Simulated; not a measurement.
# Cl2OCu4, B3LYP: a self-consistent calculation at fixed positions

Program: an electronic-structure code (development build), plane waves with its own PAW datasets. The cell is a known structure type with other elements put in, then strained and with its atoms displaced. It was generated, and needn't be a real material.

## Input

Lengths are in Å, energies in eV and positions fractional. Keys for the starting density, mixing and convergence are left out.

```yaml
crystal:
  lattice:
    - [-0.00053, 4.304147, -0.004919]
    - [4.340127, -0.00053, -0.022116]
    - [2.204837, 2.159602, -6.863275]
  atoms:
    - { symbol: Cl, position: [0.364295, 0.383467, 0.294795] }
    - { symbol: Cl, position: [0.611501, 0.626451, 0.712844] }
    - { symbol: O, position: [0.016021, 0.011371, 0.988863] }
    - { symbol: Cu, position: [0.161335, 0.165487, 0.682654] }
    - { symbol: Cu, position: [0.862538, 0.864972, 0.294162] }
    - { symbol: Cu, position: [0.491661, 0.953428, 0.019612] }
    - { symbol: Cu, position: [0.993241, 0.515121, 0.011735] }
kpoints:
  mp_grid: { grid: [3, 3, 2], shift: [0, 0, 0] }
magnetization:
  spin_polarized: false
scf:
  occupations: { method: fermi_dirac, width: 0.0157 }
hamiltonian:
  pseudopotentials: { kind: paw }
  xc: b3lyp
basis:
  ecutwfc: 420
```

## Result

The hybrid ran on the mesh above. Its free energy and density were then corrected to a 5×4×3 mesh, by adding the change that a BLYP run showed between the two meshes.

- Free energy: -29267.1488 eV per cell, -4181.0213 eV per atom (its zero depends on the PAW datasets)
- Valence electrons: 96
- k-points at the start of the run: 10
- Spin: not polarised

Electrons near each atom are the smooth valence density's integral over a sphere (radii in Å: Cl 1.28, O 0.95, Cu 1.40). The spheres may overlap, only waves up to 11 Å⁻¹ are summed, and the values aren't ionic charges.

| Atom | Electrons |
|---|---|
| Cl 1 | 6.18 |
| Cl 2 | 6.16 |
| O 3 | 5.64 |
| Cu 4 | 18.05 |
| Cu 5 | 18.02 |
| Cu 6 | 18.22 |
| Cu 7 | 18.18 |

Long-wave Fourier components of the smooth valence density, as its integral over the cell times exp(-iG·r), in electrons:

| h k l | d, Å | Re | Im |
|---|---|---|---|
| 0 0 1 | 6.849 | 25.9 | -3.88 |
| 0 1 1 | 4.149 | 18.7 | 5.34 |
| 0 1 0 | 4.125 | 16.5 | 4.29 |
| 1 0 1 | 4.109 | 18.4 | 0.19 |
| 1 0 0 | 4.104 | 17.4 | -2.66 |
| 0 0 2 | 3.425 | 4.35 | -8.50 |
| 0 1 2 | 3.162 | -16.6 | 2.56 |
| 1 0 2 | 3.136 | -16.9 | -0.36 |
| 0 1 -1 | 3.130 | -18.6 | 10.5 |
| 1 0 -1 | 3.128 | -17.2 | 3.21 |
| 1 -1 0 | 3.057 | 12.2 | 2.73 |
| 1 1 1 | 3.056 | 11.7 | -4.58 |
| 1 1 2 | 2.800 | -37.7 | 1.59 |
| 1 -1 -1 | 2.797 | -34.9 | -1.50 |

This state isn't known to be the ground state.
